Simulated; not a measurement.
# Sr4Pr2As4, PBE: a self-consistent calculation at fixed positions

Program: an electronic-structure code (development build), plane waves with its own PAW datasets. The cell is a known structure type with other elements put in, then strained and with its atoms displaced. It was generated, and needn't be a real material.

## Input

Lengths are in Å, energies in eV and positions fractional. Keys for the starting density, mixing and convergence are left out.

```yaml
crystal:
  lattice:
    - [4.577542, -0.065882, -0.006144]
    - [2.414017, -8.496067, 0.087371]
    - [0.010487, 0.081203, -7.345137]
  atoms:
    - { symbol: Sr, position: [0.265107, 0.403632, 0.394894] }
    - { symbol: Sr, position: [0.688884, 0.593363, 0.881764] }
    - { symbol: Sr, position: [0.441625, 0.077399, 0.739077] }
    - { symbol: Sr, position: [0.546828, 0.923333, 0.241487] }
    - { symbol: Pr, position: [0.10059, 0.806679, 0.577954], spin: 2.0 }
    - { symbol: Pr, position: [0.911795, 0.187956, 0.087917], spin: 2.0 }
    - { symbol: As, position: [0.05484, 0.875566, 0.947379] }
    - { symbol: As, position: [0.937257, 0.125381, 0.440808] }
    - { symbol: As, position: [0.338741, 0.341676, 0.981207] }
    - { symbol: As, position: [0.667928, 0.652666, 0.490413] }
kpoints:
  mp_grid: { grid: [4, 2, 3], shift: [0.0, 0.5, 0.0] }
magnetization:
  spin_polarized: true
scf:
  occupations: { method: fermi_dirac }
hamiltonian:
  pseudopotentials: { kind: paw }
  xc: pbe
basis:
  ecutwfc: 420
```

## Result

- Free energy: -47479.0926 eV per cell, -4747.9093 eV per atom (its zero depends on the PAW datasets)
- Energy extrapolated to zero smearing: -47478.8801 eV per cell
- Valence electrons: 126
- k-points at the start of the run: 12
- Spin: collinear
- Total spin moment of the cell: about 5.7 μB

Electrons near each atom are the smooth valence density's integral over a sphere (radii in Å: Sr 1.40, Pr 1.40, As 1.40). The spheres may overlap, only waves up to 11 Å⁻¹ are summed, and the values aren't ionic charges. The spin moments are the program's own, from other spheres that don't overlap.

| Atom | Electrons | Spin moment, μB |
|---|---|---|
| Sr 1 | 8.06 | 0.04 |
| Sr 2 | 8.06 | 0.03 |
| Sr 3 | 8.16 | 0.05 |
| Sr 4 | 8.15 | 0.07 |
| Pr 5 | 10.72 | 2.17 |
| Pr 6 | 10.73 | 2.14 |
| As 7 | 14.24 | -0.03 |
| As 8 | 14.27 | -0.03 |
| As 9 | 14.29 | -0.03 |
| As 10 | 14.34 | -0.03 |

Long-wave Fourier components of the smooth valence density, as its integral over the cell times exp(-iG·r), in electrons:

| h k l | d, Å | Re | Im |
|---|---|---|---|
| 0 1 0 | 8.459 | 13.7 | -0.38 |
| 0 0 1 | 7.344 | -0.79 | 0.19 |
| 0 1 -1 | 5.606 | 13.1 | -11.9 |
| 0 1 1 | 5.487 | -11.1 | -14.9 |
| 1 1 0 | 4.450 | 8.59 | -0.93 |
| 1 0 0 | 4.385 | 8.95 | -0.62 |
| 0 2 0 | 4.229 | -9.15 | -0.70 |
| 1 1 -1 | 3.810 | 5.24 | 14.3 |
| 1 1 1 | 3.802 | -2.86 | 14.1 |
| 1 0 1 | 3.780 | 4.24 | -14.0 |
| 1 0 -1 | 3.751 | -6.30 | -9.58 |
| 0 2 -1 | 3.700 | -1.71 | 26.7 |
| 0 0 2 | 3.672 | 37.8 | 16.2 |
| 0 2 1 | 3.631 | 1.33 | 26.6 |

This state isn't known to be the ground state. An open f shell has many self-consistent states, and a run often ends in a higher one.
